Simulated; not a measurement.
# Cr2O6Si2, B3LYP: a self-consistent calculation at fixed positions

Program: an electronic-structure code (development build), plane waves with its own PAW datasets. The cell is a known structure type with other elements put in, at an estimated volume. It was generated, and needn't be a real material.

## Input

Lengths are in Å, energies in eV and positions fractional. Keys for the starting density, mixing and convergence are left out.

```yaml
crystal:
  lattice:
    - [2.467944, 4.2746, 0.0]
    - [-2.467944, 4.2746, 0.0]
    - [0.0, -2.849733, 5.119734]
  atoms:
    - { symbol: Cr, position: [0.0, 0.0, 0.0] }
    - { symbol: Cr, position: [0.5, 0.5, 0.5] }
    - { symbol: O, position: [0.95, 0.25, 0.75] }
    - { symbol: O, position: [0.55, 0.95, 0.75] }
    - { symbol: O, position: [0.25, 0.55, 0.75] }
    - { symbol: O, position: [0.05, 0.75, 0.25] }
    - { symbol: O, position: [0.45, 0.05, 0.25] }
    - { symbol: O, position: [0.75, 0.45, 0.25] }
    - { symbol: Si, position: [0.25, 0.25, 0.75] }
    - { symbol: Si, position: [0.75, 0.75, 0.25] }
kpoints:
  mp_grid: { grid: [3, 3, 2], shift: [0, 0, 0] }
magnetization:
  spin_polarized: false
scf:
  occupations: { method: fermi_dirac }
hamiltonian:
  pseudopotentials: { kind: paw }
  xc: b3lyp
basis:
  ecutwfc: 420
```

## Result

The hybrid ran on the mesh above. Its free energy and density were then corrected to a 5×5×4 mesh, by adding the change that a BLYP run showed between the two meshes.

- Free energy: -11463.4398 eV per cell, -1146.3440 eV per atom (its zero depends on the PAW datasets)
- Valence electrons: 72
- k-points at the start of the run: 8
- Spin: not polarised

Electrons near each atom are the smooth valence density's integral over a sphere (radii in Å: Cr 1.40, O 0.95, Si 1.40). The spheres may overlap, only waves up to 11 Å⁻¹ are summed, and the values aren't ionic charges.

| Atom | Electrons |
|---|---|
| Cr 1 | 13.24 |
| Cr 2 | 13.24 |
| O 3 | 5.98 |
| O 4 | 5.98 |
| O 5 | 5.98 |
| O 6 | 5.98 |
| O 7 | 5.98 |
| O 8 | 5.98 |
| Si 9 | 8.32 |
| Si 10 | 8.32 |

Long-wave Fourier components of the smooth valence density, as its integral over the cell times exp(-iG·r), in electrons:

| h k l | d, Å | Re | Im |
|---|---|---|---|
| 0 1 -1 | 3.735 | 14.2 | 0.00 |
| 1 1 0 | 3.735 | 14.2 | 0.00 |
| 1 0 -1 | 3.735 | 14.2 | 0.00 |
| 0 1 1 | 2.857 | 23.4 | 0.00 |
| 1 0 1 | 2.857 | 23.4 | 0.00 |
| 1 1 -2 | 2.857 | 23.4 | 0.00 |
| 0 0 2 | 2.560 | -8.93 | 0.00 |
| 1 2 -1 | 2.468 | 5.60 | 0.00 |
| 1 -1 0 | 2.468 | 5.60 | 0.00 |
| 2 1 -1 | 2.468 | 5.60 | 0.00 |
| 1 2 0 | 2.223 | -17.5 | 0.00 |
| 1 2 -2 | 2.223 | 17.5 | 0.00 |
| 2 1 -2 | 2.223 | -17.5 | 0.00 |
| 1 -1 1 | 2.223 | -17.5 | 0.00 |

This state isn't known to be the ground state.
